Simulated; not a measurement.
# HoZn7Yb2Sn2, PBEsol: a self-consistent calculation at fixed positions

Program: an electronic-structure code (development build), plane waves with its own PAW datasets. The cell is a stack of two films. It was generated, and needn't be a real material.

## Input

Lengths are in Å, energies in eV and positions fractional. Keys for the starting density, mixing and convergence are left out.

```yaml
crystal:
  lattice:
    - [4.971031, 0.007041, 0.008225]
    - [2.491611, 4.321717, 0.000867]
    - [0.020281, -0.009241, 12.252246]
  atoms:
    - { symbol: Ho, position: [0.670595, 0.633687, 0.319269] }
    - { symbol: Zn, position: [0.198706, 0.13169, 0.098537] }
    - { symbol: Zn, position: [0.166365, 0.662986, 0.094123] }
    - { symbol: Zn, position: [0.630087, 0.150678, 0.118088] }
    - { symbol: Zn, position: [0.987852, 0.998869, 0.296573] }
    - { symbol: Zn, position: [0.320437, 0.351552, 0.302083] }
    - { symbol: Yb, position: [0.134443, 0.577873, 0.756983] }
    - { symbol: Yb, position: [0.144574, 0.591749, 0.474771] }
    - { symbol: Zn, position: [0.431976, 0.964882, 0.681574] }
    - { symbol: Zn, position: [0.791375, 0.234271, 0.923614] }
    - { symbol: Sn, position: [0.449805, 0.900696, 0.879776] }
    - { symbol: Sn, position: [0.768535, 0.259102, 0.603356] }
kpoints:
  mp_grid: { grid: [4, 4, 2], shift: [0.0, 0.0, 0.0] }
magnetization:
  spin_polarized: false
scf:
  occupations: { method: fermi_dirac }
  lower_state_search: "off"
hamiltonian:
  pseudopotentials: { kind: paw }
  xc: pbesol
basis:
  ecutwfc: 420
```

## Result

- Free energy: -73424.4464 eV per cell, -6118.7039 eV per atom (its zero depends on the PAW datasets)
- Energy extrapolated to zero smearing: -73423.9915 eV per cell
- Valence electrons: 181
- k-points at the start of the run: 20
- Spin: not polarised

Electrons near each atom are the smooth valence density's integral over a sphere (radii in Å: Ho 1.40, Zn 1.40, Yb 1.40, Sn 1.40). The spheres may overlap, only waves up to 11 Å⁻¹ are summed, and the values aren't ionic charges.

| Atom | Electrons |
|---|---|
| Ho 1 | 19.07 |
| Zn 2 | 11.43 |
| Zn 3 | 11.24 |
| Zn 4 | 11.52 |
| Zn 5 | 11.32 |
| Zn 6 | 11.55 |
| Yb 7 | 22.04 |
| Yb 8 | 22.22 |
| Zn 9 | 11.30 |
| Zn 10 | 11.07 |
| Sn 11 | 12.30 |
| Sn 12 | 12.23 |

Long-wave Fourier components of the smooth valence density, as its integral over the cell times exp(-iG·r), in electrons:

| h k l | d, Å | Re | Im |
|---|---|---|---|
| 0 0 1 | 12.252 | -5.26 | -8.90 |
| 0 0 2 | 6.126 | -18.9 | 5.30 |
| 0 1 0 | 4.318 | -14.6 | 5.15 |
| 1 1 0 | 4.314 | 1.36 | 24.2 |
| 1 0 0 | 4.303 | 8.71 | -21.7 |
| 0 0 3 | 4.084 | 9.06 | -14.2 |
| 0 1 -1 | 4.075 | 31.4 | -15.3 |
| 1 1 1 | 4.072 | 1.78 | -17.0 |
| 0 1 1 | 4.071 | 23.3 | -12.9 |
| 1 1 -1 | 4.066 | 4.40 | -4.87 |
| 1 0 1 | 4.064 | -2.53 | 0.92 |
| 1 0 -1 | 4.055 | -16.8 | 1.77 |
| 0 1 -2 | 3.532 | 20.0 | 7.66 |
| 1 1 2 | 3.530 | 24.2 | -0.42 |

This state isn't known to be the ground state.
